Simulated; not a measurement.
# IrS2Sr, PBE: a self-consistent calculation at fixed positions

Program: an electronic-structure code (development build), plane waves with its own PAW datasets. The cell is a known structure type with other elements put in, then strained and with its atoms displaced. It was generated, and needn't be a real material.

## Input

Lengths are in Å, energies in eV and positions fractional. Keys for the starting density, mixing and convergence are left out.

```yaml
crystal:
  lattice:
    - [1.984884, 3.320692, 0.053566]
    - [-2.078168, 3.37455, 0.003282]
    - [0.115179, -2.176862, 6.668894]
  atoms:
    - { symbol: Ir, position: [0.016789, 0.968611, 0.011092] }
    - { symbol: S, position: [0.272836, 0.256786, 0.78131] }
    - { symbol: S, position: [0.749407, 0.704322, 0.226833] }
    - { symbol: Sr, position: [0.500712, 0.473801, 0.497633] }
kpoints:
  mp_grid: { grid: [5, 5, 3], shift: [0.0, 0.5, 0.0] }
magnetization:
  spin_polarized: false
scf:
  occupations: { method: fermi_dirac }
  lower_state_search: "off"
hamiltonian:
  pseudopotentials: { kind: paw }
  xc: pbe
basis:
  ecutwfc: 420
```

## Result

- Free energy: -17285.5454 eV per cell, -4321.3863 eV per atom (its zero depends on the PAW datasets)
- Energy extrapolated to zero smearing: -17285.4773 eV per cell
- Valence electrons: 39
- k-points at the start of the run: 38
- Spin: not polarised

Electrons near each atom are the smooth valence density's integral over a sphere (radii in Å: Ir 1.40, S 1.32, Sr 1.40). The spheres may overlap, only waves up to 11 Å⁻¹ are summed, and the values aren't ionic charges.

| Atom | Electrons |
|---|---|
| Ir 1 | 15.49 |
| S 2 | 5.25 |
| S 3 | 5.28 |
| Sr 4 | 8.10 |

Long-wave Fourier components of the smooth valence density, as its integral over the cell times exp(-iG·r), in electrons:

| h k l | d, Å | Re | Im |
|---|---|---|---|
| 0 0 1 | 6.686 | 8.68 | -1.21 |
| 0 1 0 | 3.455 | 4.64 | 1.18 |
| 1 0 0 | 3.398 | 5.23 | -1.11 |
| 0 0 2 | 3.343 | 10.1 | -1.06 |
| 0 1 -1 | 3.330 | 9.53 | 2.75 |
| 1 1 -1 | 3.292 | 6.00 | 1.03 |
| 1 0 -1 | 3.216 | 9.75 | -0.21 |
| 1 1 0 | 3.191 | 9.73 | 1.47 |
| 1 0 1 | 2.872 | 18.4 | -2.07 |
| 0 1 1 | 2.861 | 18.2 | 2.42 |
| 1 1 -2 | 2.762 | 17.3 | 3.10 |
| 0 1 -2 | 2.661 | 3.75 | 2.27 |
| 1 1 1 | 2.592 | 3.24 | -0.52 |
| 1 0 -2 | 2.569 | 3.72 | 0.44 |

This state isn't known to be the ground state.
